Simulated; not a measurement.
# Ni4Na8O8, PBE: a self-consistent calculation at fixed positions

Program: an electronic-structure code (development build), plane waves with its own PAW datasets. The cell matches entry 1528248 of the Crystallography Open Database, at 1.025 times its volume per atom.

## Input

Lengths are in Å, energies in eV and positions fractional. Keys for the starting density, mixing and convergence are left out.

```yaml
crystal:
  lattice:
    - [1.42167411, 5.11197712, 0.0]
    - [2.84334822, -10.22395424, 0.0]
    - [0.0, 0.0, -8.34855435]
  atoms:
    - { symbol: Ni, position: [0.1219, 0.43905, 0.0] }
    - { symbol: Ni, position: [0.1219, 0.93905, 0.0] }
    - { symbol: Ni, position: [0.8781, 0.06095, 0.5] }
    - { symbol: Ni, position: [0.8781, 0.56095, 0.5] }
    - { symbol: Na, position: [0.3944, 0.3028, 0.1526] }
    - { symbol: Na, position: [0.3944, 0.8028, 0.1526] }
    - { symbol: Na, position: [0.6056, 0.1972, 0.6526] }
    - { symbol: Na, position: [0.6056, 0.6972, 0.6526] }
    - { symbol: Na, position: [0.1479, 0.42605, 0.3306] }
    - { symbol: Na, position: [0.1479, 0.92605, 0.3306] }
    - { symbol: Na, position: [0.8521, 0.07395, 0.8306] }
    - { symbol: Na, position: [0.8521, 0.57395, 0.8306] }
    - { symbol: O, position: [0.4799, 0.26005, 0.4099] }
    - { symbol: O, position: [0.4799, 0.76005, 0.4099] }
    - { symbol: O, position: [0.5201, 0.23995, 0.9099] }
    - { symbol: O, position: [0.5201, 0.73995, 0.9099] }
    - { symbol: O, position: [0.2795, 0.36025, 0.5922] }
    - { symbol: O, position: [0.2795, 0.86025, 0.5922] }
    - { symbol: O, position: [0.7205, 0.13975, 0.0922] }
    - { symbol: O, position: [0.7205, 0.63975, 0.0922] }
kpoints:
  mp_grid: { grid: [7, 4, 2], shift: [0.0, 0.5, 0.5] }
magnetization:
  spin_polarized: true
scf:
  occupations: { method: fermi_dirac, width: 0.0148 }
hamiltonian:
  pseudopotentials: { kind: paw }
  xc: pbe
basis:
  ecutwfc: 420
```

## Result

- Free energy: -39793.5641 eV per cell, -1989.6782 eV per atom (its zero depends on the PAW datasets)
- Energy extrapolated to zero smearing: -39793.5641 eV per cell
- Valence electrons: 192
- k-points at the start of the run: 14
- Spin: collinear, with every site's spin moment under 0.01 μB

Electrons near each atom are the smooth valence density's integral over a sphere (radii in Å: Ni 1.38, Na 1.40, O 0.95). The spheres may overlap, only waves up to 11 Å⁻¹ are summed, and the values aren't ionic charges.

| Atom | Electrons |
|---|---|
| Ni 1 | 18.34 |
| Ni 2 | 18.34 |
| Ni 3 | 18.34 |
| Ni 4 | 18.34 |
| Na 5 | 8.48 |
| Na 6 | 8.48 |
| Na 7 | 8.48 |
| Na 8 | 8.48 |
| Na 9 | 8.43 |
| Na 10 | 8.43 |
| Na 11 | 8.43 |
| Na 12 | 8.43 |
| O 13 | 5.65 |
| O 14 | 5.65 |
| O 15 | 5.65 |
| O 16 | 5.65 |
| O 17 | 5.65 |
| O 18 | 5.65 |
| O 19 | 5.65 |
| O 20 | 5.65 |

Long-wave Fourier components of the smooth valence density, as its integral over the cell times exp(-iG·r), in electrons:

| h k l | d, Å | Re | Im |
|---|---|---|---|
| 1 -2 0 | 5.112 | 2.02 | 0.00 |
| 1 -2 1 | 4.360 | -2.75 | -41.9 |
| 1 -2 -1 | 4.360 | 2.75 | -41.9 |
| 0 0 2 | 4.174 | 52.6 | -2.97 |
| 1 -2 2 | 3.233 | 4.75 | 19.8 |
| 1 -2 -2 | 3.233 | 4.75 | -19.8 |
| 0 2 0 | 2.739 | 12.6 | 0.00 |
| 1 0 0 | 2.739 | 12.6 | 0.00 |
| 0 2 1 | 2.603 | 22.4 | 19.1 |
| 0 2 -1 | 2.603 | -22.4 | 19.1 |
| 1 0 1 | 2.603 | -22.4 | -19.1 |
| 1 0 -1 | 2.603 | 22.4 | -19.1 |
| 2 -4 0 | 2.556 | -66.5 | 0.00 |
| 1 -2 3 | 2.444 | 5.75 | -92.2 |

This state isn't known to be the ground state.
